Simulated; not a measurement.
# Cr10Ga6, r2SCAN: a self-consistent calculation at fixed positions

Program: an electronic-structure code (development build), plane waves with its own PAW datasets. The cell is a known structure type with other elements put in, then strained and with its atoms displaced. It was generated, and needn't be a real material.

## Input

Lengths are in Å, energies in eV and positions fractional. Keys for the starting density, mixing and convergence are left out.

```yaml
crystal:
  lattice:
    - [-0.098862, -0.111982, 4.908657]
    - [4.761353, -4.8118, 2.467304]
    - [4.90097, 4.852556, -2.662852]
  atoms:
    - { symbol: Cr, position: [0.696596, 0.490004, 0.465105] }
    - { symbol: Cr, position: [0.210021, 0.509193, 0.536765] }
    - { symbol: Ga, position: [0.269833, 0.025761, 0.996903] }
    - { symbol: Ga, position: [0.76334, 0.014457, 0.002268] }
    - { symbol: Cr, position: [0.221192, 0.871684, 0.318271] }
    - { symbol: Cr, position: [0.151496, 0.696221, 0.844504] }
    - { symbol: Cr, position: [0.801301, 0.11001, 0.731653] }
    - { symbol: Cr, position: [0.936039, 0.265434, 0.144579] }
    - { symbol: Cr, position: [0.200576, 0.311698, 0.833912] }
    - { symbol: Cr, position: [0.367657, 0.903409, 0.727582] }
    - { symbol: Cr, position: [0.731162, 0.654292, 0.121176] }
    - { symbol: Cr, position: [0.545044, 0.178296, 0.293954] }
    - { symbol: Ga, position: [0.723313, 0.555437, 0.840375] }
    - { symbol: Ga, position: [0.125496, 0.19329, 0.50781] }
    - { symbol: Ga, position: [0.431078, 0.4822, 0.169882] }
    - { symbol: Ga, position: [0.809299, 0.807713, 0.491877] }
kpoints:
  mp_grid: { grid: [4, 3, 3], shift: [0.5, 0.0, 0.5] }
magnetization:
  spin_polarized: false
scf:
  occupations: { method: fermi_dirac }
  lower_state_search: "off"
hamiltonian:
  pseudopotentials: { kind: paw }
  xc: r2scan
basis:
  ecutwfc: 500
```

## Result

- Free energy: -56555.5218 eV per cell, -3534.7201 eV per atom (its zero depends on the PAW datasets)
- Energy extrapolated to zero smearing: -56555.2212 eV per cell
- Valence electrons: 218
- k-points at the start of the run: 18
- Spin: not polarised

Electrons near each atom are the smooth valence density's integral over a sphere (radii in Å: Cr 1.40, Ga 1.40). The spheres may overlap, only waves up to 11 Å⁻¹ are summed, and the values aren't ionic charges.

| Atom | Electrons |
|---|---|
| Cr 1 | 13.87 |
| Cr 2 | 13.52 |
| Ga 3 | 13.02 |
| Ga 4 | 12.82 |
| Cr 5 | 13.16 |
| Cr 6 | 13.48 |
| Cr 7 | 13.43 |
| Cr 8 | 13.59 |
| Cr 9 | 13.50 |
| Cr 10 | 13.62 |
| Cr 11 | 13.54 |
| Cr 12 | 13.41 |
| Ga 13 | 12.68 |
| Ga 14 | 12.66 |
| Ga 15 | 12.87 |
| Ga 16 | 12.42 |

Long-wave Fourier components of the smooth valence density, as its integral over the cell times exp(-iG·r), in electrons:

| h k l | d, Å | Re | Im |
|---|---|---|---|
| 0 0 1 | 6.812 | 5.91 | 3.97 |
| 0 1 0 | 6.764 | 0.64 | -5.49 |
| 0 1 1 | 4.828 | 1.54 | 4.03 |
| 0 1 -1 | 4.772 | 16.6 | -6.92 |
| 1 1 -1 | 4.444 | 3.87 | 4.08 |
| 1 0 -1 | 4.443 | -15.3 | -9.09 |
| 1 1 0 | 4.302 | 1.71 | -15.2 |
| 1 0 0 | 4.282 | 4.85 | -1.77 |
| 0 0 2 | 3.406 | 2.01 | 6.72 |
| 0 2 0 | 3.382 | 11.3 | -13.8 |
| 1 0 -2 | 3.336 | 4.47 | 8.84 |
| 1 1 -2 | 3.327 | -17.1 | -0.87 |
| 1 2 -1 | 3.256 | 11.7 | 2.17 |
| 1 -1 -1 | 3.255 | 12.7 | 12.1 |

This state isn't known to be the ground state.
